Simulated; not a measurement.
# BiLi, LDA with spin-orbit coupling: a self-consistent calculation at fixed positions

Program: an electronic-structure code (development build), plane waves with its own PAW datasets. The cell is a known structure type with other elements put in, at an estimated volume. It was generated, and needn't be a real material.

## Input

Lengths are in Å, energies in eV and positions fractional. Keys for the starting density, mixing and convergence are left out.

```yaml
crystal:
  lattice:
    - [3.553777, 0.0, 0.0]
    - [0.0, 3.553777, 0.0]
    - [0.0, 0.0, 3.553777]
  atoms:
    - { symbol: Bi, position: [0.0, 0.0, 0.0] }
    - { symbol: Li, position: [0.5, 0.5, 0.5] }
kpoints:
  mp_grid: { grid: [5, 5, 5], shift: [0.0, 0.0, 0.0] }
magnetization:
  noncollinear: true
  spin_orbit: true
scf:
  occupations: { method: fermi_dirac, width: 0.025 }
hamiltonian:
  pseudopotentials: { kind: paw_fr }
  xc: lda
basis:
  ecutwfc: 420
```

## Result

- Free energy: -12328.2492 eV per cell, -6164.1246 eV per atom (its zero depends on the PAW datasets)
- Energy extrapolated to zero smearing: -12328.2481 eV per cell
- Valence electrons: 18
- k-points at the start of the run: 10
- Spin: spinor wavefunctions, with every site's spin moment under 0.01 μB

Electrons near each atom are the smooth valence density's integral over a sphere (radii in Å: Bi 1.40, Li 1.40). The spheres may overlap, only waves up to 11 Å⁻¹ are summed, and the values aren't ionic charges.

| Atom | Electrons |
|---|---|
| Bi 1 | 12.93 |
| Li 2 | 2.61 |

Long-wave Fourier components of the smooth valence density, as its integral over the cell times exp(-iG·r), in electrons:

| h k l | d, Å | Re | Im |
|---|---|---|---|
| 0 0 1 | 3.554 | 7.34 | 0.00 |
| 0 1 0 | 3.554 | 7.34 | 0.00 |
| 1 0 0 | 3.554 | 7.34 | 0.00 |
| 0 1 1 | 2.513 | 7.99 | 0.00 |
| 0 1 -1 | 2.513 | 7.99 | 0.00 |
| 1 0 1 | 2.513 | 7.99 | 0.00 |
| 1 0 -1 | 2.513 | 7.99 | 0.00 |
| 1 1 0 | 2.513 | 7.99 | 0.00 |
| 1 -1 0 | 2.513 | 7.99 | 0.00 |
| 1 1 1 | 2.052 | 3.06 | 0.00 |
| 1 1 -1 | 2.052 | 3.06 | 0.00 |
| 1 -1 1 | 2.052 | 3.06 | 0.00 |
| 1 -1 -1 | 2.052 | 3.06 | 0.00 |
| 0 0 2 | 1.777 | 4.79 | 0.00 |

This state isn't known to be the ground state.
